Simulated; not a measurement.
# Sr2Cu5P5, a composed functional: a self-consistent calculation at fixed positions

Program: an electronic-structure code (development build), plane waves with its own PAW datasets. The cell is a crystal's, with a point defect. It was generated, and needn't be a real material.

## Input

Lengths are in Å, energies in eV and positions fractional. Keys for the starting density, mixing and convergence are left out.

```yaml
crystal:
  lattice:
    - [-0.01863, 4.18182, -0.030382]
    - [4.164223, -0.01863, -0.065266]
    - [2.268219, 2.172567, -12.243442]
  atoms:
    - { symbol: Sr, position: [0.351994, 0.371847, 0.299106] }
    - { symbol: Sr, position: [0.64416, 0.65706, 0.701721] }
    - { symbol: Cu, position: [0.048435, 0.546106, 0.903636] }
    - { symbol: Cu, position: [0.547486, 0.02938, 0.888148] }
    - { symbol: Cu, position: [0.941157, 0.431685, 0.099488] }
    - { symbol: Cu, position: [0.73321, 0.241668, 0.504294] }
    - { symbol: Cu, position: [0.247288, 0.739502, 0.49783] }
    - { symbol: P, position: [0.496538, 0.489547, 0.997868] }
    - { symbol: P, position: [0.105197, 0.114753, 0.794676] }
    - { symbol: P, position: [0.898732, 0.882115, 0.210807] }
    - { symbol: P, position: [0.198355, 0.223841, 0.593873] }
    - { symbol: P, position: [0.799794, 0.7722, 0.397605] }
kpoints:
  mp_grid: { grid: [5, 5, 2], shift: [0.5, 0.0, 0.0] }
magnetization:
  spin_polarized: false
scf:
  occupations: { method: fermi_dirac, width: 0.0235 }
  lower_state_search: "off"
hamiltonian:
  pseudopotentials: { kind: paw }
  xc: { exchange: { pbe: 0.4, rpbe: 0.6 }, correlation: pbesol }
basis:
  ecutwfc: 420
```

## Result

- Free energy: -44084.2736 eV per cell, -3673.6895 eV per atom (its zero depends on the PAW datasets)
- Energy extrapolated to zero smearing: -44084.2694 eV per cell
- Valence electrons: 140
- k-points at the start of the run: 26
- Spin: not polarised

Electrons near each atom are the smooth valence density's integral over a sphere (radii in Å: Sr 1.40, Cu 1.40, P 1.39). The spheres may overlap, only waves up to 11 Å⁻¹ are summed, and the values aren't ionic charges.

| Atom | Electrons |
|---|---|
| Sr 1 | 8.13 |
| Sr 2 | 8.14 |
| Cu 3 | 18.72 |
| Cu 4 | 18.67 |
| Cu 5 | 18.61 |
| Cu 6 | 18.77 |
| Cu 7 | 18.78 |
| P 8 | 4.61 |
| P 9 | 4.69 |
| P 10 | 4.57 |
| P 11 | 4.78 |
| P 12 | 4.78 |

Long-wave Fourier components of the smooth valence density, as its integral over the cell times exp(-iG·r), in electrons:

| h k l | d, Å | Re | Im |
|---|---|---|---|
| 0 0 1 | 12.190 | 1.27 | 11.8 |
| 0 0 2 | 6.095 | 36.7 | 17.2 |
| 1 0 1 | 4.131 | 13.3 | -5.91 |
| 0 1 1 | 4.125 | -18.7 | 6.71 |
| 1 0 0 | 4.111 | 9.56 | 5.50 |
| 0 1 0 | 4.082 | -20.1 | -4.52 |
| 0 0 3 | 4.063 | -39.3 | 15.2 |
| 0 1 2 | 3.753 | -14.2 | 12.1 |
| 1 0 2 | 3.741 | 15.0 | -14.1 |
| 1 0 -1 | 3.696 | 14.0 | 14.4 |
| 0 1 -1 | 3.658 | -5.81 | -14.7 |
| 0 1 3 | 3.217 | -7.99 | 14.4 |
| 1 0 3 | 3.198 | 2.94 | -14.0 |
| 1 0 -2 | 3.151 | -1.96 | 14.3 |

This state isn't known to be the ground state.
